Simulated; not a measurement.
# Br2N2Hf2, r2SCAN: a self-consistent calculation at fixed positions

Program: an electronic-structure code (development build), plane waves with its own PAW datasets. The cell matches entry 1532008 of the Crystallography Open Database, at 1.020 times its volume per atom.

## Input

Lengths are in Å, energies in eV and positions fractional. Keys for the starting density, mixing and convergence are left out.

```yaml
crystal:
  lattice:
    - [4.143581, 0.0, 0.0]
    - [0.0, 3.584326, 0.0]
    - [0.0, 0.0, 8.700866]
  atoms:
    - { symbol: Br, position: [0.25, 0.25, 0.3393] }
    - { symbol: Br, position: [0.75, 0.75, 0.6607] }
    - { symbol: "N", position: [0.25, 0.25, 0.959] }
    - { symbol: "N", position: [0.75, 0.75, 0.041] }
    - { symbol: Hf, position: [0.25, 0.75, 0.1] }
    - { symbol: Hf, position: [0.75, 0.25, 0.9] }
kpoints:
  mp_grid: { grid: [4, 5, 2], shift: [0.5, 0.0, 0.5] }
magnetization:
  spin_polarized: false
scf:
  occupations: { method: methfessel_paxton, width: 0.0207 }
  lower_state_search: "off"
hamiltonian:
  pseudopotentials: { kind: paw }
  xc: r2scan
basis:
  ecutwfc: 500
```

## Result

- Free energy: -37832.8612 eV per cell, -6305.4769 eV per atom (its zero depends on the PAW datasets)
- Energy extrapolated to zero smearing: -37832.8612 eV per cell
- Valence electrons: 76
- k-points at the start of the run: 6
- Spin: not polarised

Electrons near each atom are the smooth valence density's integral over a sphere (radii in Å: Br 1.40, N 1.02, Hf 1.40). The spheres may overlap, only waves up to 11 Å⁻¹ are summed, and the values aren't ionic charges.

| Atom | Electrons |
|---|---|
| Br 1 | 6.14 |
| Br 2 | 6.14 |
| N 3 | 5.08 |
| N 4 | 5.08 |
| Hf 5 | 24.15 |
| Hf 6 | 24.15 |

Long-wave Fourier components of the smooth valence density, as its integral over the cell times exp(-iG·r), in electrons:

| h k l | d, Å | Re | Im |
|---|---|---|---|
| 0 0 1 | 8.701 | 42.1 | 0.00 |
| 0 0 2 | 4.350 | 16.4 | 0.00 |
| 1 0 1 | 3.741 | -27.6 | 0.00 |
| 1 0 -1 | 3.741 | 27.6 | 0.00 |
| 0 1 1 | 3.314 | 17.7 | 0.00 |
| 0 1 -1 | 3.314 | -17.7 | 0.00 |
| 1 0 2 | 3.000 | -24.4 | 0.00 |
| 1 0 -2 | 3.000 | 24.4 | 0.00 |
| 0 0 3 | 2.900 | -0.03 | 0.00 |
| 0 1 2 | 2.766 | 38.8 | 0.00 |
| 0 1 -2 | 2.766 | -38.8 | 0.00 |
| 1 1 0 | 2.711 | 21.2 | 0.00 |
| 1 -1 0 | 2.711 | -21.2 | 0.00 |
| 1 1 1 | 2.588 | 21.4 | 0.00 |

This state isn't known to be the ground state.
